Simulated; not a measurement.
# K4Sn4Na2In2, r2SCAN: a self-consistent calculation at fixed positions

Program: an electronic-structure code (development build), plane waves with its own PAW datasets. The cell is a known structure type with other elements put in, then strained and with its atoms displaced. It was generated, and needn't be a real material.

## Input

Lengths are in Å, energies in eV and positions fractional. Keys for the starting density, mixing and convergence are left out.

```yaml
crystal:
  lattice:
    - [-0.118097, -0.126246, 6.907913]
    - [6.533974, -0.065814, -0.118482]
    - [3.252311, 7.916136, -3.655079]
  atoms:
    - { symbol: K, position: [0.817551, 0.408754, 0.642255] }
    - { symbol: K, position: [0.171554, 0.575022, 0.361489] }
    - { symbol: K, position: [0.683724, 0.064582, 0.36132] }
    - { symbol: K, position: [0.340458, 0.937353, 0.647435] }
    - { symbol: Sn, position: [0.59646, 0.593984, 0.190745] }
    - { symbol: Sn, position: [0.396556, 0.371547, 0.812062] }
    - { symbol: Sn, position: [0.888453, 0.813699, 0.810249] }
    - { symbol: Sn, position: [0.111778, 0.182525, 0.209193] }
    - { symbol: Na, position: [0.254901, 0.995484, 0.003745] }
    - { symbol: Na, position: [0.761255, 0.995549, 0.013779] }
    - { symbol: In, position: [0.753476, 0.491948, 0.991318] }
    - { symbol: In, position: [0.242502, 0.510426, 0.997042] }
kpoints:
  mp_grid: { grid: [3, 3, 3], shift: [0.0, 0.5, 0.5] }
magnetization:
  spin_polarized: false
scf:
  occupations: { method: fermi_dirac, width: 0.0146 }
  lower_state_search: "off"
hamiltonian:
  pseudopotentials: { kind: paw }
  xc: r2scan
basis:
  ecutwfc: 500
```

## Result

- Free energy: -44525.8306 eV per cell, -3710.4859 eV per atom (its zero depends on the PAW datasets)
- Energy extrapolated to zero smearing: -44525.8273 eV per cell
- Valence electrons: 136
- k-points at the start of the run: 14
- Spin: not polarised

Electrons near each atom are the smooth valence density's integral over a sphere (radii in Å: K 1.40, Sn 1.40, Na 1.40, In 1.40). The spheres may overlap, only waves up to 11 Å⁻¹ are summed, and the values aren't ionic charges.

| Atom | Electrons |
|---|---|
| K 1 | 7.86 |
| K 2 | 7.86 |
| K 3 | 7.86 |
| K 4 | 7.86 |
| Sn 5 | 12.43 |
| Sn 6 | 12.41 |
| Sn 7 | 12.44 |
| Sn 8 | 12.37 |
| Na 9 | 8.42 |
| Na 10 | 8.43 |
| In 11 | 11.75 |
| In 12 | 11.74 |

Long-wave Fourier components of the smooth valence density, as its integral over the cell times exp(-iG·r), in electrons:

| h k l | d, Å | Re | Im |
|---|---|---|---|
| 0 0 1 | 7.881 | 38.0 | -0.22 |
| 1 0 -1 | 6.409 | 1.34 | 1.19 |
| 1 0 0 | 6.238 | -0.41 | 0.30 |
| 0 1 0 | 6.077 | -13.8 | -2.02 |
| 0 1 1 | 5.990 | -15.5 | 1.55 |
| 1 -1 -1 | 4.830 | 2.54 | -0.66 |
| 1 1 0 | 4.661 | -0.68 | 0.78 |
| 1 0 -2 | 4.256 | -0.36 | -1.55 |
| 1 -1 -2 | 4.138 | -20.4 | -1.12 |
| 0 1 -1 | 4.135 | -2.90 | 1.50 |
| 1 0 1 | 4.108 | -1.50 | -1.09 |
| 1 -1 0 | 4.099 | 17.2 | -1.21 |
| 1 1 -1 | 4.083 | 17.8 | 3.54 |
| 0 1 2 | 4.053 | -2.99 | 1.09 |

This state isn't known to be the ground state.
